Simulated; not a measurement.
# Ba2I2F2, PBE: a self-consistent calculation at fixed positions

Program: an electronic-structure code (development build), plane waves with its own PAW datasets. The cell is strained, with displaced atoms. It was generated, and needn't be a real material.

## Input

Lengths are in Å, energies in eV and positions fractional. Keys for the starting density, mixing and convergence are left out.

```yaml
crystal:
  lattice:
    - [4.623738, -0.153682, -0.075406]
    - [-0.153682, 4.669294, -0.054679]
    - [-0.129003, -0.093544, 7.764108]
  atoms:
    - { symbol: Ba, position: [0.269906, 0.259968, 0.166859] }
    - { symbol: Ba, position: [0.740004, 0.750071, 0.829053] }
    - { symbol: I, position: [0.237318, 0.25327, 0.641141] }
    - { symbol: I, position: [0.750741, 0.743435, 0.343996] }
    - { symbol: F, position: [0.740447, 0.24217, 0.005924] }
    - { symbol: F, position: [0.262757, 0.741948, 0.006006] }
kpoints:
  mp_grid: { grid: [4, 4, 3], shift: [0.0, 0.0, 0.0] }
magnetization:
  spin_polarized: false
scf:
  occupations: { method: fermi_dirac, width: 0.07 }
  lower_state_search: "off"
hamiltonian:
  pseudopotentials: { kind: paw }
  xc: pbe
basis:
  ecutwfc: 420
```

## Result

- Free energy: -28553.2157 eV per cell, -4758.8693 eV per atom (its zero depends on the PAW datasets)
- Energy extrapolated to zero smearing: -28553.2157 eV per cell
- Valence electrons: 68
- k-points at the start of the run: 26
- Spin: not polarised

Electrons near each atom are the smooth valence density's integral over a sphere (radii in Å: Ba 1.40, I 1.40, F 0.96). The spheres may overlap, only waves up to 11 Å⁻¹ are summed, and the values aren't ionic charges.

| Atom | Electrons |
|---|---|
| Ba 1 | 7.37 |
| Ba 2 | 7.34 |
| I 3 | 15.17 |
| I 4 | 15.18 |
| F 5 | 6.70 |
| F 6 | 6.70 |

Long-wave Fourier components of the smooth valence density, as the integral over the cell of the density times exp(-iG·r), in electrons:

| h k l | d, Å | Re | Im |
|---|---|---|---|
| 0 0 1 | 7.759 | 3.03 | -1.31 |
| 0 1 0 | 4.660 | -1.23 | 0.00 |
| 1 0 0 | 4.614 | -0.91 | 0.08 |
| 0 1 -1 | 4.041 | -10.8 | 0.30 |
| 1 0 -1 | 4.027 | -13.1 | -0.23 |
| 0 1 1 | 3.951 | 11.3 | 1.32 |
| 1 0 1 | 3.908 | 9.02 | 1.81 |
| 0 0 2 | 3.880 | -0.18 | -1.74 |
| 1 -1 0 | 3.394 | 19.0 | 1.31 |
| 1 1 0 | 3.175 | -17.4 | -0.10 |
| 1 -1 -1 | 3.117 | -18.5 | 0.44 |
| 1 -1 1 | 3.102 | -21.6 | 0.13 |
| 1 0 -2 | 3.021 | 24.7 | -1.46 |
| 0 1 -2 | 3.020 | 25.7 | -1.96 |

This state isn't known to be the ground state.
